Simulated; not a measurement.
# Ca10Pt6, a composed functional: a self-consistent calculation at fixed positions

Program: an electronic-structure code (development build), plane waves with its own PAW datasets. The cell is a known structure type with other elements put in, then strained and with its atoms displaced. It was generated, and needn't be a real material.

## Input

Lengths are in Å, energies in eV and positions fractional. Keys for the starting density, mixing and convergence are left out.

```yaml
crystal:
  lattice:
    - [8.522399, 0.065386, -0.023516]
    - [-4.204573, 7.043123, 0.077357]
    - [-0.016879, 0.054371, 5.895616]
  atoms:
    - { symbol: Ca, position: [0.235782, 0.005232, 0.253079] }
    - { symbol: Ca, position: [0.241512, 0.228358, 0.74656] }
    - { symbol: Ca, position: [0.999981, 0.240373, 0.252461] }
    - { symbol: Ca, position: [0.749677, 0.999732, 0.744452] }
    - { symbol: Ca, position: [0.759274, 0.770065, 0.253248] }
    - { symbol: Ca, position: [0.007184, 0.767804, 0.75749] }
    - { symbol: Pt, position: [0.61455, 0.003105, 0.22665] }
    - { symbol: Pt, position: [0.609547, 0.599861, 0.758854] }
    - { symbol: Pt, position: [0.988172, 0.603447, 0.253601] }
    - { symbol: Pt, position: [0.387393, 0.993281, 0.746687] }
    - { symbol: Pt, position: [0.400258, 0.400585, 0.250622] }
    - { symbol: Pt, position: [0.999811, 0.392679, 0.756356] }
    - { symbol: Ca, position: [0.326768, 0.657149, 0.984944] }
    - { symbol: Ca, position: [0.666131, 0.311307, 0.502272] }
    - { symbol: Ca, position: [0.668805, 0.335394, 0.015875] }
    - { symbol: Ca, position: [0.329783, 0.663596, 0.502021] }
kpoints:
  mp_grid: { grid: [3, 3, 3], shift: [0.0, 0.5, 0.5] }
magnetization:
  spin_polarized: false
scf:
  occupations: { method: fermi_dirac }
  lower_state_search: "off"
hamiltonian:
  pseudopotentials: { kind: paw }
  xc: { exchange: r2scan, correlation: pbesol }
basis:
  ecutwfc: 500
```

## Result

- Free energy: -93563.6246 eV per cell, -5847.7265 eV per atom (its zero depends on the PAW datasets)
- Energy extrapolated to zero smearing: -93563.5186 eV per cell
- Valence electrons: 208
- k-points at the start of the run: 14
- Spin: not polarised

Electrons near each atom are the smooth valence density's integral over a sphere (radii in Å: Ca 1.40, Pt 1.40). The spheres may overlap, only waves up to 11 Å⁻¹ are summed, and the values aren't ionic charges.

| Atom | Electrons |
|---|---|
| Ca 1 | 8.55 |
| Ca 2 | 8.54 |
| Ca 3 | 8.54 |
| Ca 4 | 8.56 |
| Ca 5 | 8.56 |
| Ca 6 | 8.54 |
| Pt 7 | 17.11 |
| Pt 8 | 17.04 |
| Pt 9 | 17.06 |
| Pt 10 | 17.12 |
| Pt 11 | 17.07 |
| Pt 12 | 17.08 |
| Ca 13 | 8.65 |
| Ca 14 | 8.65 |
| Ca 15 | 8.68 |
| Ca 16 | 8.62 |

Long-wave Fourier components of the smooth valence density, as its integral over the cell times exp(-iG·r), in electrons:

| h k l | d, Å | Re | Im |
|---|---|---|---|
| 1 0 0 | 7.351 | -15.8 | 1.65 |
| 1 -1 0 | 7.249 | -16.6 | -0.50 |
| 0 1 0 | 7.074 | -15.6 | -1.04 |
| 0 0 1 | 5.895 | 2.45 | 0.30 |
| 1 0 1 | 4.609 | 2.66 | 1.58 |
| 1 -1 -1 | 4.606 | -0.49 | 2.96 |
| 1 0 -1 | 4.588 | -5.08 | 2.44 |
| 0 1 1 | 4.571 | -2.25 | 1.47 |
| 1 -1 1 | 4.542 | 0.18 | -0.85 |
| 0 1 -1 | 4.488 | 0.95 | -0.06 |
| 2 -1 0 | 4.261 | -23.0 | -2.34 |
| 1 1 0 | 4.154 | -19.0 | 0.25 |
| 1 -2 0 | 4.099 | -21.3 | -1.45 |
| 2 0 0 | 3.676 | 8.89 | -0.56 |

This state isn't known to be the ground state.
